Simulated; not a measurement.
# Ag4Lu, PBE0: a self-consistent calculation at fixed positions

Program: an electronic-structure code (development build), plane waves with its own PAW datasets. The cell is strained, with displaced atoms. It was generated, and needn't be a real material.

## Input

Lengths are in Å, energies in eV and positions fractional. Keys for the starting density, mixing and convergence are left out.

```yaml
crystal:
  lattice:
    - [0.031748, 0.09058, 4.078957]
    - [3.345457, -3.432706, 1.992296]
    - [3.118828, 3.237825, -1.941372]
  atoms:
    - { symbol: Ag, position: [0.385044, 0.794852, 0.601194] }
    - { symbol: Ag, position: [0.199052, 0.397733, 0.798971] }
    - { symbol: Ag, position: [0.603806, 0.199926, 0.406224] }
    - { symbol: Ag, position: [0.789657, 0.609071, 0.201945] }
    - { symbol: Lu, position: [0.989832, 0.010059, 0.983554] }
kpoints:
  mp_grid: { grid: [3, 2, 3], shift: [0, 0, 0] }
magnetization:
  spin_polarized: false
scf:
  occupations: { method: fermi_dirac, width: 0.0393 }
hamiltonian:
  pseudopotentials: { kind: paw }
  xc: pbe0
basis:
  ecutwfc: 420
```

## Result

The hybrid ran on the mesh above. Its free energy and density were then corrected to a 5×4×4 mesh, by adding the change that a PBE run showed between the two meshes.

- Free energy: -45103.4039 eV per cell, -9020.6808 eV per atom (its zero depends on the PAW datasets)
- Valence electrons: 101
- k-points at the start of the run: 10
- Spin: not polarised

Electrons near each atom are the smooth valence density's integral over a sphere (radii in Å: Ag 1.40, Lu 1.40). The spheres may overlap, only waves up to 11 Å⁻¹ are summed, and the values aren't ionic charges.

| Atom | Electrons |
|---|---|
| Ag 1 | 18.23 |
| Ag 2 | 18.22 |
| Ag 3 | 18.23 |
| Ag 4 | 18.19 |
| Lu 5 | 22.93 |

Long-wave Fourier components of the smooth valence density, as its integral over the cell times exp(-iG·r), in electrons:

| h k l | d, Å | Re | Im |
|---|---|---|---|
| 0 1 0 | 4.809 | 5.17 | -0.64 |
| 0 0 1 | 4.532 | 4.27 | 2.71 |
| 1 0 0 | 3.559 | 4.81 | 0.72 |
| 1 1 0 | 3.474 | 6.42 | 0.23 |
| 1 1 -1 | 3.422 | 3.68 | -3.48 |
| 1 0 -1 | 3.419 | 2.79 | -1.17 |
| 0 1 -1 | 3.374 | 3.85 | -2.28 |
| 0 1 1 | 3.228 | 6.12 | 0.65 |
| 1 -1 0 | 2.489 | 5.13 | 2.04 |
| 1 0 1 | 2.427 | 56.5 | 3.40 |
| 1 2 -1 | 2.413 | 5.92 | -3.93 |
| 1 -1 -1 | 2.410 | 56.4 | 2.47 |
| 0 2 0 | 2.405 | 2.54 | -2.65 |
| 1 2 0 | 2.402 | 56.1 | 0.33 |

This state isn't known to be the ground state.
